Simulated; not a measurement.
# LaCoO3, PBE +U with spin-orbit coupling: a self-consistent calculation at fixed positions

Program: an electronic-structure code (development build), plane waves with its own PAW datasets. The cell is strained, with displaced atoms. It was generated, and needn't be a real material.

## Input

Lengths are in Å, energies in eV and positions fractional. Keys for the starting density, mixing and convergence are left out.

```yaml
crystal:
  lattice:
    - [3.812189, 9.0e-05, -0.000712]
    - [9.0e-05, 3.811332, 9.9e-05]
    - [-0.000712, 9.9e-05, 3.810597]
  atoms:
    - { symbol: La, position: [0.98646, 0.011943, 0.971031] }
    - { symbol: Co, position: [0.484448, 0.516769, 0.481481], spin: 3, spin_axis: [-0.00019, 3.0e-05, 1.0] }
    - { symbol: O, position: [0.503425, 0.492131, 0.007219] }
    - { symbol: O, position: [0.002782, 0.493482, 0.504962] }
    - { symbol: O, position: [0.50744, 0.009671, 0.531556] }
kpoints:
  mp_grid: { grid: [5, 5, 5], shift: [0.0, 0.0, 0.0] }
magnetization:
  noncollinear: true
  spin_orbit: true
scf:
  occupations: { method: fermi_dirac }
hamiltonian:
  pseudopotentials: { kind: paw_fr }
  xc: pbe
  hubbard:
    projectors: all-electron-ortho-atomic
    sites: [{ species: Co, l: d, u_eff: 6.92 }]
basis:
  ecutwfc: 420
```

## Result

- Free energy: -13084.2472 eV per cell, -2616.8494 eV per atom (its zero depends on the PAW datasets)
- Energy extrapolated to zero smearing: -13084.2301 eV per cell
- Valence electrons: 46
- k-points at the start of the run: 125
- Spin: spinor wavefunctions
- Total spin moment of the cell: about (0.0, 0.0, 2.0) μB

Electrons near each atom are the smooth valence density's integral over a sphere (radii in Å: La 1.40, Co 1.39, O 0.95). The spheres may overlap, only waves up to 11 Å⁻¹ are summed, and the values aren't ionic charges. The spin moments are the program's own, under a smooth weight round each atom that overlaps its neighbours', so an atom can show some of a neighbour's spin and they needn't add up to the total.

| Atom | Electrons | Spin moment (x, y, z), μB |
|---|---|---|
| La 1 | 8.20 | 0.00, 0.00, 0.01 |
| Co 2 | 17.89 | 0.00, 0.00, 2.12 |
| O 3 | 5.74 | 0.00, 0.00, 0.13 |
| O 4 | 5.73 | 0.00, 0.00, 0.11 |
| O 5 | 5.73 | 0.00, 0.00, 0.12 |

Eigenvalues of the Hubbard occupation matrices (spin and orbital together):

- Co 2 3d: 0.08 0.18 0.19 0.85 0.87 0.99 0.99 0.99 0.99 1.00

Long-wave Fourier components of the smooth valence density, as the integral over the cell of the density times exp(-iG·r), in electrons:

| h k l | d, Å | Re | Im |
|---|---|---|---|
| 1 0 0 | 3.812 | -13.1 | -0.59 |
| 0 1 0 | 3.811 | -13.1 | 0.25 |
| 0 0 1 | 3.811 | -13.1 | 0.37 |
| 1 0 -1 | 2.696 | 10.7 | -0.07 |
| 1 1 0 | 2.695 | 10.9 | 0.41 |
| 1 -1 0 | 2.695 | 10.5 | 2.79 |
| 0 1 1 | 2.695 | 11.0 | 1.59 |
| 0 1 -1 | 2.695 | 10.4 | -4.11 |
| 1 0 1 | 2.695 | 10.4 | 2.85 |
| 1 -1 -1 | 2.201 | 1.98 | -0.39 |
| 1 1 -1 | 2.201 | 2.04 | 1.70 |
| 1 1 1 | 2.200 | 1.82 | -1.88 |
| 1 -1 1 | 2.200 | 2.33 | -3.94 |
| 2 0 0 | 1.906 | 18.5 | 1.48 |

This state isn't known to be the ground state.
